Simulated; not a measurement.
# Mg2C2O6, revPBE0: a self-consistent calculation at fixed positions

Program: an electronic-structure code (development build), plane waves with its own PAW datasets. The cell is strained, with displaced atoms. It was generated, and needn't be a real material.

## Input

Lengths are in Å, energies in eV and positions fractional. Keys for the starting density, mixing and convergence are left out.

```yaml
crystal:
  lattice:
    - [4.638871, 0.034228, 0.022046]
    - [-2.289793, 4.04955, 0.009959]
    - [-2.285755, 1.364593, 4.908829]
  atoms:
    - { symbol: Mg, position: [0.995587, 0.005409, 0.993813] }
    - { symbol: Mg, position: [0.502107, 0.505813, 0.493288] }
    - { symbol: C, position: [0.250199, 0.751386, 0.746588] }
    - { symbol: C, position: [0.748765, 0.25102, 0.251077] }
    - { symbol: O, position: [0.533484, 0.742187, 0.75039] }
    - { symbol: O, position: [0.259016, 0.033248, 0.752311] }
    - { symbol: O, position: [0.964273, 0.466123, 0.751211] }
    - { symbol: O, position: [0.462952, 0.248159, 0.24041] }
    - { symbol: O, position: [0.751843, 0.969003, 0.250266] }
    - { symbol: O, position: [0.023885, 0.521996, 0.250013] }
kpoints:
  mp_grid: { grid: [3, 3, 2], shift: [0, 0, 0] }
magnetization:
  spin_polarized: false
scf:
  occupations: { method: fermi_dirac, width: 0.0168 }
hamiltonian:
  pseudopotentials: { kind: paw }
  xc: revpbe0
basis:
  ecutwfc: 420
```

## Result

The hybrid ran on the mesh above. Its free energy and density were then corrected to a 5×5×4 mesh, by adding the change that a revPBE run showed between the two meshes.

- Free energy: -7769.9640 eV per cell, -776.9964 eV per atom (its zero depends on the PAW datasets)
- Valence electrons: 64
- k-points at the start of the run: 10
- Spin: not polarised

Electrons near each atom are the smooth valence density's integral over a sphere (radii in Å: Mg 1.40, C 1.06, O 0.95). The spheres may overlap, only waves up to 11 Å⁻¹ are summed, and the values aren't ionic charges.

| Atom | Electrons |
|---|---|
| Mg 1 | 9.52 |
| Mg 2 | 9.51 |
| C 3 | 5.49 |
| C 4 | 5.76 |
| O 5 | 5.99 |
| O 6 | 6.01 |
| O 7 | 5.97 |
| O 8 | 6.03 |
| O 9 | 6.01 |
| O 10 | 6.04 |

Long-wave Fourier components of the smooth valence density, as its integral over the cell times exp(-iG·r), in electrons:

| h k l | d, Å | Re | Im |
|---|---|---|---|
| 0 0 1 | 4.912 | 0.37 | -0.03 |
| 1 0 0 | 3.923 | -0.19 | 0.61 |
| 0 1 0 | 3.909 | -0.23 | -0.44 |
| 1 -1 -1 | 3.861 | -0.14 | 0.04 |
| 0 1 1 | 3.576 | 4.40 | -0.51 |
| 1 0 -1 | 3.532 | 4.40 | -0.19 |
| 1 -1 0 | 3.523 | 4.79 | 0.52 |
| 1 0 1 | 2.745 | 21.9 | 0.19 |
| 0 1 -1 | 2.716 | 22.2 | -1.13 |
| 1 -1 -2 | 2.707 | 22.3 | -0.34 |
| 0 0 2 | 2.456 | -13.4 | 0.74 |
| 0 1 2 | 2.398 | -0.18 | 0.35 |
| 1 -1 1 | 2.377 | 0.22 | -0.10 |
| 1 0 -2 | 2.369 | 0.23 | -0.39 |

This state isn't known to be the ground state.
